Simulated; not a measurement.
# GdB2Ru3, PBE: a self-consistent calculation at fixed positions

Program: an electronic-structure code (development build), plane waves with its own PAW datasets. The cell is strained, with displaced atoms. It was generated, and needn't be a real material.

## Input

Lengths are in Å, energies in eV and positions fractional. Keys for the starting density, mixing and convergence are left out.

```yaml
crystal:
  lattice:
    - [5.600131, 0.006527, -0.009805]
    - [-2.794413, 4.858175, 0.02022]
    - [-0.005398, 0.009737, 3.08499]
  atoms:
    - { symbol: Gd, position: [0.023813, 0.017085, 0.012893] }
    - { symbol: B, position: [0.330879, 0.684625, 0.994765] }
    - { symbol: B, position: [0.669245, 0.340029, 0.019009] }
    - { symbol: Ru, position: [0.517519, 0.982409, 0.474084] }
    - { symbol: Ru, position: [0.489406, 0.494345, 0.48287] }
    - { symbol: Ru, position: [0.9932, 0.499749, 0.502241] }
kpoints:
  mp_grid: { grid: [4, 4, 6], shift: [0.0, 0.0, 0.0] }
magnetization:
  spin_polarized: true
scf:
  occupations: { method: tetrahedron }
hamiltonian:
  pseudopotentials: { kind: paw }
  xc: pbe
basis:
  ecutwfc: 420
```

## Result

- Free energy: -27282.4795 eV per cell, -4547.0799 eV per atom (its zero depends on the PAW datasets)
- Valence electrons: 72
- k-points at the start of the run: 52
- Spin: collinear
- Total spin moment of the cell: about 6.8 μB

Electrons near each atom are the smooth valence density's integral over a sphere (radii in Å: Gd 1.40, B 1.15, Ru 1.40). The spheres may overlap, only waves up to 11 Å⁻¹ are summed, and the values aren't ionic charges. The spin moments are the program's own, from other spheres that don't overlap.

| Atom | Electrons | Spin moment, μB |
|---|---|---|
| Gd 1 | 15.78 | 6.97 |
| B 2 | 3.08 | 0.00 |
| B 3 | 2.97 | 0.00 |
| Ru 4 | 15.42 | -0.06 |
| Ru 5 | 15.34 | -0.10 |
| Ru 6 | 15.37 | -0.07 |

Long-wave Fourier components of the smooth valence density, as its integral over the cell times exp(-iG·r), in electrons:

| h k l | d, Å | Re | Im |
|---|---|---|---|
| 0 1 0 | 4.861 | -1.14 | -0.40 |
| 1 0 0 | 4.858 | -1.13 | -1.00 |
| 1 -1 0 | 4.848 | -1.00 | 1.94 |
| 0 0 1 | 3.085 | -16.0 | -3.56 |
| 1 1 0 | 2.808 | 2.63 | -2.23 |
| 1 -2 0 | 2.802 | 3.42 | 4.40 |
| 2 -1 0 | 2.800 | 2.40 | -6.24 |
| 0 1 1 | 2.612 | 16.4 | -2.73 |
| 1 -1 -1 | 2.610 | 15.9 | -1.81 |
| 1 0 1 | 2.604 | 16.2 | -0.36 |
| 1 0 -1 | 2.604 | 15.9 | -3.77 |
| 0 1 -1 | 2.597 | 16.5 | -0.23 |
| 1 -1 1 | 2.595 | 16.1 | -2.56 |
| 0 2 0 | 2.431 | 29.9 | 0.68 |

This state isn't known to be the ground state.
